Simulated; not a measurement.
# Ge4Mo2, a composed functional: a self-consistent calculation at fixed positions

Program: an electronic-structure code (development build), plane waves with its own PAW datasets. The cell is a known structure type with other elements put in, at an estimated volume. It was generated, and needn't be a real material.

## Input

Lengths are in Å, energies in eV and positions fractional. Keys for the starting density, mixing and convergence are left out.

```yaml
crystal:
  lattice:
    - [0.0, 4.53215674, 0.0]
    - [4.53215674, 0.0, 0.0]
    - [2.26607786, 2.26607786, -5.66669807]
  atoms:
    - { symbol: Ge, position: [0.4156, 0.1656, 0.6688] }
    - { symbol: Ge, position: [0.1656, 0.4156, 0.1688] }
    - { symbol: Ge, position: [0.5844, 0.8344, 0.3312] }
    - { symbol: Ge, position: [0.8344, 0.5844, 0.8312] }
    - { symbol: Mo, position: [0.625, 0.375, 0.25] }
    - { symbol: Mo, position: [0.375, 0.625, 0.75] }
kpoints:
  mp_grid: { grid: [3, 3, 2], shift: [0, 0, 0] }
magnetization:
  spin_polarized: false
scf:
  occupations: { method: fermi_dirac }
hamiltonian:
  pseudopotentials: { kind: paw }
  xc:
    exchange: pbe
    correlation: pbe
    exx: { coeff: 0.437, omega: 0.157 }
basis:
  ecutwfc: 420
```

## Result

The hybrid ran on the mesh above. Its free energy and density were then corrected to a 4×4×3 mesh, by adding the change that a PBE run showed between the two meshes.

- Free energy: -27098.6245 eV per cell, -4516.4374 eV per atom (its zero depends on the PAW datasets)
- Valence electrons: 84
- k-points at the start of the run: 8
- Spin: not polarised

Electrons near each atom are the smooth valence density's integral over a sphere (radii in Å: Ge 1.40, Mo 1.40). The spheres may overlap, only waves up to 11 Å⁻¹ are summed, and the values aren't ionic charges.

| Atom | Electrons |
|---|---|
| Ge 1 | 13.34 |
| Ge 2 | 13.34 |
| Ge 3 | 13.34 |
| Ge 4 | 13.34 |
| Mo 5 | 13.43 |
| Mo 6 | 13.43 |

Long-wave Fourier components of the smooth valence density, as its integral over the cell times exp(-iG·r), in electrons:

| h k l | d, Å | Re | Im |
|---|---|---|---|
| 0 1 0 | 4.208 | -22.5 | 0.00 |
| 0 1 1 | 4.208 | -22.5 | 0.00 |
| 1 0 0 | 4.208 | -22.5 | 0.00 |
| 1 0 1 | 4.208 | 22.5 | 0.00 |
| 0 1 2 | 2.902 | -7.70 | 0.00 |
| 1 0 2 | 2.902 | -7.70 | 0.00 |
| 0 1 -1 | 2.902 | -7.71 | 0.00 |
| 1 0 -1 | 2.902 | 7.71 | 0.00 |
| 0 0 2 | 2.833 | -33.9 | 0.00 |
| 1 1 0 | 2.789 | -17.9 | 0.00 |
| 1 1 2 | 2.789 | 17.9 | 0.00 |
| 1 -1 1 | 2.789 | 17.9 | 0.00 |
| 1 -1 -1 | 2.789 | -17.9 | 0.00 |
| 0 2 1 | 2.266 | 42.7 | 0.00 |

This state isn't known to be the ground state.
